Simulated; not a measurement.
# MoF3, r2SCAN: a self-consistent calculation at fixed positions

Program: an electronic-structure code (development build), plane waves with its own PAW datasets. The system is an isolated atom, molecule or cluster in a periodic box.

## Input

Lengths are in Å, energies in eV and positions fractional. Keys for the starting density, mixing and convergence are left out.

```yaml
crystal:
  lattice:
    - [10.616192, 0.0, 0.0]
    - [0.0, 9.47798, 0.0]
    - [0.0, 0.0, 10.143243]
  atoms:
    - { symbol: Mo, position: [0.477352534, 0.583380661, 0.580621229], spin: 2 }
    - { symbol: F, position: [0.37195159, 0.416619339, 0.610705401] }
    - { symbol: F, position: [0.62804841, 0.467493382, 0.600298864] }
    - { symbol: F, position: [0.476427026, 0.545483227, 0.389294599] }
kpoints:
  mp_grid: { grid: [1, 1, 1], shift: [0.0, 0.0, 0.0] }
magnetization:
  spin_polarized: true
scf:
  occupations: { method: fermi_dirac }
hamiltonian:
  pseudopotentials: { kind: paw }
  xc: r2scan
total_charge: 1
basis:
  ecutwfc: 500
```

## Result

- Free energy: -7386.7191 eV per cell, -1846.6798 eV per atom (its zero depends on the PAW datasets)
- Energy extrapolated to zero smearing: -7386.6878 eV per cell
- Valence electrons: 34
- k-points at the start of the run: 1
- Spin: collinear
- Total spin moment of the cell: about 2.0 μB

Electrons near each atom are the smooth valence density's integral over a sphere (radii in Å: Mo 1.40, F 0.96). The spheres may overlap, only waves up to 11 Å⁻¹ are summed, and the values aren't ionic charges. The spin moments are the program's own, from other spheres that don't overlap.

| Atom | Electrons | Spin moment, μB |
|---|---|---|
| Mo 1 | 12.28 | 1.10 |
| F 2 | 6.59 | 0.01 |
| F 3 | 6.59 | 0.01 |
| F 4 | 6.59 | 0.04 |

Long-wave Fourier components of the smooth valence density, as its integral over the cell times exp(-iG·r), in electrons:

| h k l | d, Å | Re | Im |
|---|---|---|---|
| 1 0 0 | 10.616 | -28.5 | -2.71 |
| 0 0 1 | 10.143 | -26.8 | 9.82 |
| 0 1 0 | 9.478 | -29.9 | 2.86 |
| 1 0 1 | 7.334 | 22.9 | -4.94 |
| 1 0 -1 | 7.334 | 22.2 | 8.91 |
| 1 1 0 | 7.070 | 24.6 | -2.27 |
| 1 -1 0 | 7.070 | 25.4 | 5.88 |
| 0 1 1 | 6.925 | 25.1 | -10.8 |
| 0 1 -1 | 6.925 | 22.0 | 5.64 |
| 1 1 1 | 5.800 | -20.2 | 7.10 |
| 1 1 -1 | 5.800 | -18.9 | -2.66 |
| 1 -1 1 | 5.800 | -19.2 | 1.66 |
| 1 -1 -1 | 5.800 | -20.7 | -11.2 |
| 2 0 0 | 5.308 | 15.9 | 4.84 |

This state isn't known to be the ground state.
